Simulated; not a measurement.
# Lu2N6C3, a composed functional: a self-consistent calculation at fixed positions

Program: an electronic-structure code (development build), plane waves with its own PAW datasets. The cell matches entry 4332821 of the Crystallography Open Database, at 0.977 times its volume per atom.

## Input

Lengths are in Å, energies in eV and positions fractional. Keys for the starting density, mixing and convergence are left out.

```yaml
crystal:
  lattice:
    - [3.112762, 1.797157, 4.856479]
    - [-3.112762, 1.797157, 4.856479]
    - [0.0, -3.594304, 4.856479]
  atoms:
    - { symbol: Lu, position: [0.1716, 0.1716, 0.1716] }
    - { symbol: Lu, position: [0.8284, 0.8284, 0.8284] }
    - { symbol: "N", position: [0.8193, 0.4075, 0.0093] }
    - { symbol: "N", position: [0.0093, 0.8193, 0.4075] }
    - { symbol: "N", position: [0.4075, 0.0093, 0.8193] }
    - { symbol: "N", position: [0.9907, 0.5925, 0.1807] }
    - { symbol: "N", position: [0.5925, 0.1807, 0.9907] }
    - { symbol: "N", position: [0.1807, 0.9907, 0.5925] }
    - { symbol: C, position: [0.2975, 0.0, 0.7025] }
    - { symbol: C, position: [0.7025, 0.2975, 0.0] }
    - { symbol: C, position: [0.0, 0.7025, 0.2975] }
kpoints:
  mp_grid: { grid: [4, 4, 4], shift: [0.0, 0.0, 0.0] }
magnetization:
  spin_polarized: false
scf:
  occupations: { method: cold, width: 0.0174 }
  lower_state_search: "off"
hamiltonian:
  pseudopotentials: { kind: paw }
  xc: { exchange: r2scan, correlation: pbe }
basis:
  ecutwfc: 500
```

## Result

- Free energy: -32556.7602 eV per cell, -2959.7055 eV per atom (its zero depends on the PAW datasets)
- Energy extrapolated to zero smearing: -32556.7602 eV per cell
- Valence electrons: 92
- k-points at the start of the run: 13
- Spin: not polarised

Electrons near each atom are the smooth valence density's integral over a sphere (radii in Å: Lu 1.40, N 1.02, C 1.06). The spheres may overlap, only waves up to 11 Å⁻¹ are summed, and the values aren't ionic charges.

| Atom | Electrons |
|---|---|
| Lu 1 | 23.02 |
| Lu 2 | 23.02 |
| N 3 | 5.50 |
| N 4 | 5.50 |
| N 5 | 5.50 |
| N 6 | 5.50 |
| N 7 | 5.50 |
| N 8 | 5.50 |
| C 9 | 5.37 |
| C 10 | 5.37 |
| C 11 | 5.37 |

Long-wave Fourier components of the smooth valence density, as the integral over the cell of the density times exp(-iG·r), in electrons:

| h k l | d, Å | Re | Im |
|---|---|---|---|
| 0 0 1 | 5.056 | 26.6 | 0.00 |
| 0 1 0 | 5.056 | 26.6 | 0.00 |
| 1 0 0 | 5.056 | 26.6 | 0.00 |
| 1 1 1 | 4.856 | -30.4 | 0.00 |
| 0 1 1 | 4.334 | -23.3 | 0.00 |
| 1 0 1 | 4.334 | -23.3 | 0.00 |
| 1 1 0 | 4.334 | -23.3 | 0.00 |
| 1 -1 0 | 3.113 | 22.7 | -20.4 |
| 0 1 -1 | 3.113 | 22.7 | -20.4 |
| 1 0 -1 | 3.113 | 22.7 | 20.4 |
| 1 1 2 | 3.018 | -10.1 | 0.00 |
| 1 2 1 | 3.018 | -10.1 | 0.00 |
| 2 1 1 | 3.018 | -10.1 | 0.00 |
| 1 -1 1 | 2.651 | 4.40 | 0.00 |

This state isn't known to be the ground state.
